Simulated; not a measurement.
# Mn2Br6Cs2, r2SCAN: a self-consistent calculation at fixed positions

Program: an electronic-structure code (development build), plane waves with its own PAW datasets. The cell is a slab in vacuum. It was generated, and needn't be a real material.

## Input

Lengths are in Å, energies in eV and positions fractional. Keys for the starting density, mixing and convergence are left out.

```yaml
crystal:
  lattice:
    - [7.546775, 0.0, 0.0]
    - [0.25057, -6.316194, 0.0]
    - [0.0, 0.0, 18.220763]
  atoms:
    - { symbol: Mn, position: [0.439497, 0.010399, 0.321739] }
    - { symbol: Mn, position: [0.485423, 0.541003, 0.336957] }
    - { symbol: Br, position: [0.1906, 0.272859, 0.01476] }
    - { symbol: Br, position: [0.974133, 0.774733, 0.09125] }
    - { symbol: Br, position: [0.710891, 0.222245, 0.033201] }
    - { symbol: Br, position: [0.259957, 0.756041, 0.277224] }
    - { symbol: Br, position: [0.459251, 0.258575, 0.228355] }
    - { symbol: Br, position: [0.727723, 0.741397, 0.259331] }
    - { symbol: Cs, position: [0.439347, 0.785354, 0.094655] }
    - { symbol: Cs, position: [0.950988, 0.285788, 0.205464] }
kpoints:
  mp_grid: { grid: [3, 3, 1], shift: [0.0, 0.0, 0.0] }
magnetization:
  spin_polarized: false
scf:
  occupations: { method: fermi_dirac }
  lower_state_search: "off"
hamiltonian:
  pseudopotentials: { kind: paw }
  xc: r2scan
basis:
  ecutwfc: 500
```

## Result

- Free energy: -35937.0963 eV per cell, -3593.7096 eV per atom (its zero depends on the PAW datasets)
- Energy extrapolated to zero smearing: -35936.8938 eV per cell
- Valence electrons: 90
- k-points at the start of the run: 5
- Spin: not polarised

Electrons near each atom are the smooth valence density's integral over a sphere (radii in Å: Mn 1.40, Br 1.40, Cs 1.40). The spheres may overlap, only waves up to 11 Å⁻¹ are summed, and the values aren't ionic charges.

| Atom | Electrons |
|---|---|
| Mn 1 | 14.26 |
| Mn 2 | 14.04 |
| Br 3 | 5.88 |
| Br 4 | 5.97 |
| Br 5 | 5.90 |
| Br 6 | 6.23 |
| Br 7 | 6.14 |
| Br 8 | 6.04 |
| Cs 9 | 6.68 |
| Cs 10 | 6.67 |

Long-wave Fourier components of the smooth valence density, as the integral over the cell of the density times exp(-iG·r), in electrons:

| h k l | d, Å | Re | Im |
|---|---|---|---|
| 0 0 1 | 18.221 | 14.4 | -65.1 |
| 0 0 2 | 9.110 | -22.7 | 3.91 |
| 1 0 0 | 7.541 | -26.7 | -7.18 |
| 1 0 1 | 6.968 | 9.02 | 26.9 |
| 1 0 -1 | 6.968 | 19.5 | -21.5 |
| 0 1 0 | 6.316 | 1.13 | 2.67 |
| 0 0 3 | 6.074 | 31.1 | 5.25 |
| 0 1 1 | 5.968 | 9.21 | -6.98 |
| 0 1 -1 | 5.968 | -4.24 | -5.74 |
| 1 0 2 | 5.809 | 22.6 | -20.4 |
| 1 0 -2 | 5.809 | 9.19 | 25.2 |
| 0 1 2 | 5.191 | -1.88 | -9.30 |
| 0 1 -2 | 5.191 | 2.22 | -4.59 |
| 1 1 0 | 4.939 | 0.39 | -7.64 |

This state isn't known to be the ground state. Spin polarisation was switched off, and a magnetic state may lie much lower.
